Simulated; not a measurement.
# Cs, r2SCAN: a self-consistent calculation at fixed positions

Program: an electronic-structure code (development build), plane waves with its own PAW datasets. The system is an isolated atom, molecule or cluster in a periodic box.

## Input

Lengths are in Å, energies in eV and positions fractional. Keys for the starting density, mixing and convergence are left out.

```yaml
crystal:
  lattice:
    - [8.450767, 0.0, 0.0]
    - [0.0, 8.279899, 0.0]
    - [0.0, 0.0, 9.773185]
  atoms:
    - { symbol: Cs, position: [0.944273, 0.162802, 0.848189] }
kpoints:
  mp_grid: { grid: [1, 1, 1], shift: [0.0, 0.0, 0.0] }
magnetization:
  spin_polarized: false
scf:
  occupations: { method: fermi_dirac }
  lower_state_search: "off"
hamiltonian:
  pseudopotentials: { kind: paw }
  xc: r2scan
basis:
  ecutwfc: 500
```

## Result

- Free energy: -5685.5845 eV per cell, -5685.5845 eV per atom (its zero depends on the PAW datasets)
- Energy extrapolated to zero smearing: -5685.5152 eV per cell
- Valence electrons: 9
- k-points at the start of the run: 1
- Spin: not polarised

Electrons near each atom are the smooth valence density's integral over a sphere (radii in Å: Cs 1.40). The spheres may overlap, only waves up to 11 Å⁻¹ are summed, and the values aren't ionic charges.

| Atom | Electrons |
|---|---|
| Cs 1 | 6.65 |

Long-wave Fourier components of the smooth valence density, as its integral over the cell times exp(-iG·r), in electrons:

| h k l | d, Å | Re | Im |
|---|---|---|---|
| 0 0 1 | 9.773 | 4.46 | 6.28 |
| 1 0 0 | 8.451 | 6.85 | 2.50 |
| 0 1 0 | 8.280 | 3.77 | -6.17 |
| 1 0 1 | 6.392 | 1.73 | 6.33 |
| 1 0 -1 | 6.392 | 5.40 | -3.73 |
| 0 1 1 | 6.317 | 6.50 | -0.45 |
| 0 1 -1 | 6.317 | -2.57 | -5.99 |
| 1 1 0 | 5.914 | 4.91 | -3.91 |
| 1 -1 0 | 5.914 | 1.23 | 6.15 |
| 1 1 1 | 5.060 | 5.49 | 1.59 |
| 1 1 -1 | 5.060 | -0.32 | -5.71 |
| 1 -1 1 | 5.060 | -3.92 | 4.16 |
| 1 -1 -1 | 5.060 | 5.22 | 2.33 |
| 0 0 2 | 4.887 | -1.86 | 5.32 |

This state isn't known to be the ground state.
